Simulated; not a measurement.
# Sn2Au2Mg2Cu2Ge2Ce2, PBE: a self-consistent calculation at fixed positions

Program: an electronic-structure code (development build), plane waves with its own PAW datasets. The cell is a stack of two films. It was generated, and needn't be a real material.

## Input

Lengths are in Å, energies in eV and positions fractional. Keys for the starting density, mixing and convergence are left out.

```yaml
crystal:
  lattice:
    - [4.4562, 0.019853, 0.011501]
    - [-2.210906, 3.840231, -0.017199]
    - [0.04133, -0.047508, 15.850639]
  atoms:
    - { symbol: Sn, position: [0.654531, 0.706433, 0.152017] }
    - { symbol: Sn, position: [0.979037, 0.354408, 0.391367] }
    - { symbol: Au, position: [0.959929, 0.367136, 0.207497] }
    - { symbol: Au, position: [0.326755, 0.016643, 0.458489] }
    - { symbol: Mg, position: [0.962129, 0.343621, 0.027105] }
    - { symbol: Mg, position: [0.287941, 0.037697, 0.271536] }
    - { symbol: Cu, position: [0.635681, 0.696326, 0.784803] }
    - { symbol: Cu, position: [0.989954, 0.345517, 0.550677] }
    - { symbol: Ge, position: [0.613664, 0.661974, 0.543402] }
    - { symbol: Ge, position: [0.94967, 0.309143, 0.790765] }
    - { symbol: Ce, position: [0.345428, 0.025985, 0.670486] }
    - { symbol: Ce, position: [0.273558, 0.010584, 0.911835] }
kpoints:
  mp_grid: { grid: [5, 5, 2], shift: [0.0, 0.0, 0.5] }
magnetization:
  spin_polarized: false
scf:
  occupations: { method: fermi_dirac, width: 0.0343 }
  lower_state_search: "off"
hamiltonian:
  pseudopotentials: { kind: paw }
  xc: pbe
basis:
  ecutwfc: 420
```

## Result

- Free energy: -77188.6019 eV per cell, -6432.3835 eV per atom (its zero depends on the PAW datasets)
- Energy extrapolated to zero smearing: -77188.5630 eV per cell
- Valence electrons: 176
- k-points at the start of the run: 25
- Spin: not polarised

Electrons near each atom are the smooth valence density's integral over a sphere (radii in Å: Sn 1.40, Au 1.40, Mg 1.40, Cu 1.40, Ge 1.40, Ce 1.40). The spheres may overlap, only waves up to 11 Å⁻¹ are summed, and the values aren't ionic charges.

| Atom | Electrons |
|---|---|
| Sn 1 | 12.31 |
| Sn 2 | 12.31 |
| Au 3 | 18.06 |
| Au 4 | 17.89 |
| Mg 5 | 8.95 |
| Mg 6 | 8.96 |
| Cu 7 | 18.53 |
| Cu 8 | 18.65 |
| Ge 9 | 12.90 |
| Ge 10 | 13.02 |
| Ce 11 | 9.31 |
| Ce 12 | 9.32 |

Long-wave Fourier components of the smooth valence density, as its integral over the cell times exp(-iG·r), in electrons:

| h k l | d, Å | Re | Im |
|---|---|---|---|
| 0 0 1 | 15.850 | -26.7 | 3.50 |
| 0 0 2 | 7.925 | -4.83 | -3.32 |
| 0 0 3 | 5.283 | -47.3 | -1.31 |
| 0 0 4 | 3.963 | 29.1 | -9.77 |
| 1 0 0 | 3.872 | 20.2 | 6.71 |
| 0 1 0 | 3.850 | -12.2 | -19.1 |
| 1 -1 0 | 3.842 | -15.1 | 20.5 |
| 1 0 1 | 3.763 | -8.15 | -1.17 |
| 1 0 -1 | 3.760 | 10.1 | 25.4 |
| 0 1 -1 | 3.746 | 8.62 | 8.40 |
| 1 -1 1 | 3.740 | 1.95 | 18.1 |
| 0 1 1 | 3.736 | -16.2 | 8.03 |
| 1 -1 -1 | 3.727 | 14.9 | -12.0 |
| 1 0 2 | 3.481 | 18.2 | -14.4 |

This state isn't known to be the ground state.
